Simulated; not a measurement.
# Ho2PO8, r2SCAN: a self-consistent calculation at fixed positions

Program: an electronic-structure code (development build), plane waves with its own PAW datasets. The cell is a crystal's, with a point defect. It was generated, and needn't be a real material.

## Input

Lengths are in Å, energies in eV and positions fractional. Keys for the starting density, mixing and convergence are left out.

```yaml
crystal:
  lattice:
    - [-3.402341, 3.398564, 2.974143]
    - [3.403436, -3.399908, 2.97693]
    - [3.397525, 3.395091, -2.975679]
  atoms:
    - { symbol: Ho, position: [0.842403, 0.104897, 0.733378] }
    - { symbol: Ho, position: [0.108928, 0.880065, 0.23331] }
    - { symbol: P, position: [0.637736, 0.385137, 0.259882] }
    - { symbol: O, position: [0.289417, 0.212665, 0.081549] }
    - { symbol: O, position: [0.216866, 0.645104, 0.905538] }
    - { symbol: O, position: [0.647591, 0.229314, 0.427795] }
    - { symbol: O, position: [0.216767, 0.278699, 0.561354] }
    - { symbol: O, position: [0.726821, 0.786997, 0.947704] }
    - { symbol: O, position: [0.792711, 0.692197, 0.435646] }
    - { symbol: O, position: [0.359237, 0.771773, 0.563785] }
    - { symbol: O, position: [0.790859, 0.347155, 0.07898] }
kpoints:
  mp_grid: { grid: [4, 4, 4], shift: [0.0, 0.5, 0.5] }
magnetization:
  spin_polarized: false
scf:
  occupations: { method: fermi_dirac }
  lower_state_search: standard
hamiltonian:
  pseudopotentials: { kind: paw }
  xc: r2scan
total_charge: -1
basis:
  ecutwfc: 500
```

## Result

- Free energy: -27954.9179 eV per cell, -2541.3562 eV per atom (its zero depends on the PAW datasets)
- Energy extrapolated to zero smearing: -27954.6260 eV per cell
- Valence electrons: 96
- k-points at the start of the run: 32
- Spin: not polarised

Electrons near each atom are the smooth valence density's integral over a sphere (radii in Å: Ho 1.40, P 1.39, O 0.95). The spheres may overlap, only waves up to 11 Å⁻¹ are summed, and the values aren't ionic charges.

| Atom | Electrons |
|---|---|
| Ho 1 | 18.93 |
| Ho 2 | 19.22 |
| P 3 | 10.81 |
| O 4 | 5.93 |
| O 5 | 5.37 |
| O 6 | 6.06 |
| O 7 | 5.43 |
| O 8 | 5.53 |
| O 9 | 6.13 |
| O 10 | 5.44 |
| O 11 | 5.97 |

Long-wave Fourier components of the smooth valence density, as its integral over the cell times exp(-iG·r), in electrons:

| h k l | d, Å | Re | Im |
|---|---|---|---|
| 1 -1 0 | 4.810 | 0.81 | -4.00 |
| 0 0 1 | 4.803 | -0.92 | -3.90 |
| 0 1 0 | 4.479 | 17.8 | -1.12 |
| 1 0 -1 | 4.478 | 17.9 | -0.26 |
| 0 1 -1 | 4.478 | -12.1 | -0.34 |
| 1 0 0 | 4.476 | 16.4 | 5.65 |
| 1 -1 -1 | 3.401 | 38.6 | 1.40 |
| 1 -1 1 | 3.397 | -37.4 | -5.64 |
| 1 1 -1 | 2.975 | 4.01 | 1.92 |
| 1 -2 0 | 2.710 | -5.22 | 0.24 |
| 2 -1 -1 | 2.708 | 6.66 | 4.36 |
| 1 -2 1 | 2.708 | -10.2 | -5.81 |
| 2 -1 0 | 2.707 | -6.69 | -4.72 |
| 0 1 1 | 2.707 | 6.88 | 3.33 |

This state isn't known to be the ground state.
